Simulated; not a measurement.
# Al2Sm2, PBE: a self-consistent calculation at fixed positions

Program: an electronic-structure code (development build), plane waves with its own PAW datasets. The cell is a known structure type with other elements put in, at an estimated volume. It was generated, and needn't be a real material.

## Input

Lengths are in Å, energies in eV and positions fractional. Keys for the starting density, mixing and convergence are left out.

```yaml
crystal:
  lattice:
    - [3.70457053, 0.0, 3.70457053]
    - [0.0, 3.70457053, 0.0]
    - [3.70457053, 0.0, -3.70457053]
  atoms:
    - { symbol: Al, position: [0.0, 0.0, 0.0] }
    - { symbol: Al, position: [0.5, 0.0, 0.5] }
    - { symbol: Sm, position: [0.0, 0.5, 0.5], spin: 5.0 }
    - { symbol: Sm, position: [0.5, 0.5, 0.0], spin: -5.0 }
kpoints:
  mp_grid: { grid: [4, 5, 4], shift: [0.5, 0.0, 0.5] }
magnetization:
  spin_polarized: true
scf:
  occupations: { method: fermi_dirac }
hamiltonian:
  pseudopotentials: { kind: paw }
  xc: pbe
basis:
  ecutwfc: 420
```

## Result

- Free energy: -17565.4003 eV per cell, -4391.3501 eV per atom (its zero depends on the PAW datasets)
- Energy extrapolated to zero smearing: -17565.1935 eV per cell
- Valence electrons: 38
- k-points at the start of the run: 9
- Spin: collinear
- Total spin moment of the cell: about 0.0 μB

Electrons near each atom are the smooth valence density's integral over a sphere (radii in Å: Al 1.40, Sm 1.40). The spheres may overlap, only waves up to 11 Å⁻¹ are summed, and the values aren't ionic charges. The spin moments are the program's own, from other spheres that don't overlap.

| Atom | Electrons | Spin moment, μB |
|---|---|---|
| Al 1 | 1.94 | 0.00 |
| Al 2 | 1.94 | 0.00 |
| Sm 3 | 13.79 | 5.65 |
| Sm 4 | 13.79 | -5.65 |

Long-wave Fourier components of the smooth valence density, as its integral over the cell times exp(-iG·r), in electrons:

| h k l | d, Å | Re | Im |
|---|---|---|---|
| 0 1 0 | 3.705 | -18.7 | 0.00 |
| 1 0 1 | 3.705 | -18.7 | 0.00 |
| 1 0 -1 | 3.705 | -18.7 | 0.00 |
| 0 0 2 | 2.619 | 15.5 | 0.00 |
| 1 1 1 | 2.619 | 15.5 | 0.00 |
| 1 1 -1 | 2.619 | 15.5 | 0.00 |
| 1 -1 1 | 2.619 | 15.5 | 0.00 |
| 1 -1 -1 | 2.619 | 15.5 | 0.00 |
| 2 0 0 | 2.619 | 15.5 | 0.00 |
| 0 1 2 | 2.139 | -12.0 | 0.00 |
| 0 1 -2 | 2.139 | -12.0 | 0.00 |
| 2 1 0 | 2.139 | -12.0 | 0.00 |
| 2 -1 0 | 2.139 | -12.0 | 0.00 |
| 0 2 0 | 1.852 | 8.75 | 0.00 |

This state isn't known to be the ground state. An open f shell has many self-consistent states, and a run often ends in a higher one.
